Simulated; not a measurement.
# Cu3SbSe4, PBE: a self-consistent calculation at fixed positions

Program: an electronic-structure code (development build), plane waves with its own PAW datasets. The cell is strained, with displaced atoms. It was generated, and needn't be a real material.

## Input

Lengths are in Å, energies in eV and positions fractional. Keys for the starting density, mixing and convergence are left out.

```yaml
crystal:
  lattice:
    - [-0.004124, 5.601514, 0.033178]
    - [5.643721, -0.004124, 0.045473]
    - [2.774494, 2.765639, -5.568444]
  atoms:
    - { symbol: Cu, position: [0.481874, 0.489468, 0.992523] }
    - { symbol: Sb, position: [0.01297, 0.003359, 0.00075] }
    - { symbol: Se, position: [0.585982, 0.599572, 0.254644] }
    - { symbol: Se, position: [0.413592, 0.899457, 0.723498] }
    - { symbol: Se, position: [0.123184, 0.139769, 0.253564] }
    - { symbol: Se, position: [0.871515, 0.377865, 0.729462] }
    - { symbol: Cu, position: [0.748781, 0.250796, 0.499295] }
    - { symbol: Cu, position: [0.259726, 0.756001, 0.511965] }
kpoints:
  mp_grid: { grid: [4, 4, 3], shift: [0.0, 0.5, 0.0] }
magnetization:
  spin_polarized: false
scf:
  occupations: { method: fermi_dirac }
  lower_state_search: "off"
hamiltonian:
  pseudopotentials: { kind: paw }
  xc: pbe
basis:
  ecutwfc: 420
```

## Result

- Free energy: -48237.2095 eV per cell, -6029.6512 eV per atom (its zero depends on the PAW datasets)
- Energy extrapolated to zero smearing: -48237.1748 eV per cell
- Valence electrons: 136
- k-points at the start of the run: 24
- Spin: not polarised

Electrons near each atom are the smooth valence density's integral over a sphere (radii in Å: Cu 1.40, Sb 1.40, Se 1.40). The spheres may overlap, only waves up to 11 Å⁻¹ are summed, and the values aren't ionic charges.

| Atom | Electrons |
|---|---|
| Cu 1 | 18.64 |
| Sb 2 | 13.13 |
| Se 3 | 15.07 |
| Se 4 | 15.23 |
| Se 5 | 15.23 |
| Se 6 | 15.15 |
| Cu 7 | 18.83 |
| Cu 8 | 18.55 |

Long-wave Fourier components of the smooth valence density, as its integral over the cell times exp(-iG·r), in electrons:

| h k l | d, Å | Re | Im |
|---|---|---|---|
| 0 0 1 | 5.607 | -9.85 | 1.69 |
| 0 1 0 | 5.074 | -5.76 | -5.33 |
| 1 0 0 | 5.035 | -10.5 | -2.57 |
| 0 1 1 | 5.008 | -8.48 | 1.24 |
| 1 0 1 | 4.987 | -6.98 | -4.18 |
| 1 -1 0 | 3.979 | -5.68 | 3.31 |
| 1 1 1 | 3.972 | -5.33 | 0.66 |
| 1 1 0 | 3.272 | 53.6 | -43.7 |
| 1 -1 1 | 3.249 | 58.8 | -45.8 |
| 1 -1 -1 | 3.240 | 55.6 | 45.4 |
| 1 1 2 | 3.212 | 48.5 | 43.7 |
| 0 1 -1 | 3.140 | -4.59 | -3.35 |
| 1 0 -1 | 3.126 | -0.89 | -1.57 |
| 0 1 2 | 3.093 | -1.53 | -0.68 |

This state isn't known to be the ground state.
